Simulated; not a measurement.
# La3NB, PBE: a self-consistent calculation at fixed positions

Program: an electronic-structure code (development build), plane waves with its own PAW datasets. The cell is a known structure type with other elements put in, then strained and with its atoms displaced. It was generated, and needn't be a real material.

## Input

Lengths are in Å, energies in eV and positions fractional. Keys for the starting density, mixing and convergence are left out.

```yaml
crystal:
  lattice:
    - [5.143768, -0.003088, -0.015144]
    - [-0.003088, 4.694221, -0.084043]
    - [-0.015144, -0.084043, 5.023104]
  atoms:
    - { symbol: La, position: [0.489135, 0.501183, 0.007434] }
    - { symbol: La, position: [0.011845, 0.506182, 0.499864] }
    - { symbol: La, position: [0.493859, 0.98875, 0.506026] }
    - { symbol: "N", position: [0.47938, 0.48747, 0.504706] }
    - { symbol: B, position: [0.99085, 0.001835, 0.994244] }
kpoints:
  mp_grid: { grid: [4, 4, 4], shift: [0.5, 0.5, 0.5] }
magnetization:
  spin_polarized: false
scf:
  occupations: { method: fermi_dirac }
  lower_state_search: "off"
hamiltonian:
  pseudopotentials: { kind: paw }
  xc: pbe
basis:
  ecutwfc: 420
```

## Result

- Free energy: -19290.7608 eV per cell, -3858.1522 eV per atom (its zero depends on the PAW datasets)
- Energy extrapolated to zero smearing: -19290.7109 eV per cell
- Valence electrons: 41
- k-points at the start of the run: 32
- Spin: not polarised

Electrons near each atom are the smooth valence density's integral over a sphere (radii in Å: La 1.40, N 1.02, B 1.15). The spheres may overlap, only waves up to 11 Å⁻¹ are summed, and the values aren't ionic charges.

| Atom | Electrons |
|---|---|
| La 1 | 8.31 |
| La 2 | 8.30 |
| La 3 | 8.44 |
| N 4 | 4.94 |
| B 5 | 2.11 |

Long-wave Fourier components of the smooth valence density, as its integral over the cell times exp(-iG·r), in electrons:

| h k l | d, Å | Re | Im |
|---|---|---|---|
| 1 0 0 | 5.144 | -9.56 | -1.82 |
| 0 0 1 | 5.021 | -9.46 | 0.15 |
| 0 1 0 | 4.692 | -9.07 | 0.45 |
| 1 0 -1 | 3.604 | 0.58 | 0.88 |
| 1 0 1 | 3.582 | 0.60 | 0.86 |
| 0 1 -1 | 3.489 | 0.56 | -0.60 |
| 1 -1 0 | 3.469 | 0.56 | 1.05 |
| 1 1 0 | 3.464 | 0.56 | 1.21 |
| 0 1 1 | 3.370 | 0.63 | 0.15 |
| 1 1 -1 | 2.892 | 9.05 | -0.27 |
| 1 -1 1 | 2.883 | 8.97 | -0.26 |
| 1 -1 -1 | 2.826 | 8.54 | 0.08 |
| 1 1 1 | 2.813 | 8.48 | -0.61 |
| 2 0 0 | 2.572 | 12.7 | 1.12 |

This state isn't known to be the ground state.
